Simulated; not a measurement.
# Pt4Bi4Fe4, a composed functional +U: a self-consistent calculation at fixed positions

Program: an electronic-structure code (development build), plane waves with its own PAW datasets. The cell is a known structure type with other elements put in, at an estimated volume. It was generated, and needn't be a real material.

## Input

Lengths are in Å, energies in eV and positions fractional. Keys for the starting density, mixing and convergence are left out.

```yaml
crystal:
  lattice:
    - [6.660471, 0.0, 0.0]
    - [0.0, 6.660471, 0.0]
    - [0.0, 0.0, 6.660471]
  atoms:
    - { symbol: Pt, position: [0.0, 0.0, 0.0] }
    - { symbol: Pt, position: [0.5, 0.0, 0.5] }
    - { symbol: Pt, position: [0.5, 0.5, 0.0] }
    - { symbol: Pt, position: [0.0, 0.5, 0.5] }
    - { symbol: Bi, position: [0.374, 0.374, 0.374] }
    - { symbol: Bi, position: [0.126, 0.626, 0.874] }
    - { symbol: Bi, position: [0.874, 0.126, 0.626] }
    - { symbol: Bi, position: [0.626, 0.874, 0.126] }
    - { symbol: Fe, position: [0.62, 0.62, 0.62] }
    - { symbol: Fe, position: [0.88, 0.38, 0.12] }
    - { symbol: Fe, position: [0.12, 0.88, 0.38] }
    - { symbol: Fe, position: [0.38, 0.12, 0.88] }
kpoints:
  mp_grid: { grid: [3, 3, 3], shift: [0.5, 0.5, 0.5] }
magnetization:
  spin_polarized: false
scf:
  occupations: { method: fermi_dirac, width: 0.0205 }
  lower_state_search: "off"
hamiltonian:
  pseudopotentials: { kind: paw }
  xc:
    exchange: { pbe: { weight: 1.0, kappa: 0.879, mu: 0.1097 } }
    correlation: pbe
  hubbard:
    projectors: all-electron-ortho-atomic
    sites: [{ species: Fe, l: d, u_eff: 3.23 }]
basis:
  ecutwfc: 420
```

## Result

- Free energy: -115916.3456 eV per cell, -9659.6955 eV per atom (its zero depends on the PAW datasets)
- Energy extrapolated to zero smearing: -115916.3331 eV per cell
- Valence electrons: 196
- k-points at the start of the run: 4
- Spin: not polarised

Electrons near each atom are the smooth valence density's integral over a sphere (radii in Å: Pt 1.40, Bi 1.40, Fe 1.40). The spheres may overlap, only waves up to 11 Å⁻¹ are summed, and the values aren't ionic charges.

| Atom | Electrons |
|---|---|
| Pt 1 | 16.89 |
| Pt 2 | 16.89 |
| Pt 3 | 16.89 |
| Pt 4 | 16.89 |
| Bi 5 | 12.80 |
| Bi 6 | 12.80 |
| Bi 7 | 12.80 |
| Bi 8 | 12.80 |
| Fe 9 | 15.06 |
| Fe 10 | 15.06 |
| Fe 11 | 15.06 |
| Fe 12 | 15.06 |

Eigenvalues of the Hubbard occupation matrices (for one spin):

- Fe 9 3d: 0.21 0.64 0.64 0.97 0.97
- Fe 10 3d: 0.21 0.64 0.64 0.97 0.97
- Fe 11 3d: 0.21 0.64 0.64 0.97 0.97
- Fe 12 3d: 0.21 0.64 0.64 0.97 0.97

Long-wave Fourier components of the smooth valence density, as its integral over the cell times exp(-iG·r), in electrons:

| h k l | d, Å | Re | Im |
|---|---|---|---|
| 0 1 1 | 4.710 | 0.00 | -5.07 |
| 0 1 -1 | 4.710 | 0.00 | -5.07 |
| 1 0 1 | 4.710 | 0.00 | -5.07 |
| 1 0 -1 | 4.710 | 0.00 | 5.07 |
| 1 1 0 | 4.710 | 0.00 | -5.07 |
| 1 -1 0 | 4.710 | 0.00 | -5.07 |
| 1 1 1 | 3.845 | 18.8 | -2.20 |
| 1 1 -1 | 3.845 | 18.8 | 2.20 |
| 1 -1 1 | 3.845 | 18.8 | 2.20 |
| 1 -1 -1 | 3.845 | 18.8 | -2.20 |
| 0 0 2 | 3.330 | 50.2 | 0.00 |
| 0 2 0 | 3.330 | 50.2 | 0.00 |
| 2 0 0 | 3.330 | 50.2 | 0.00 |
| 0 1 2 | 2.979 | 0.00 | 11.2 |

A later search on this cell and these settings reached a state 82 meV per atom lower, so the state above isn't the ground state.
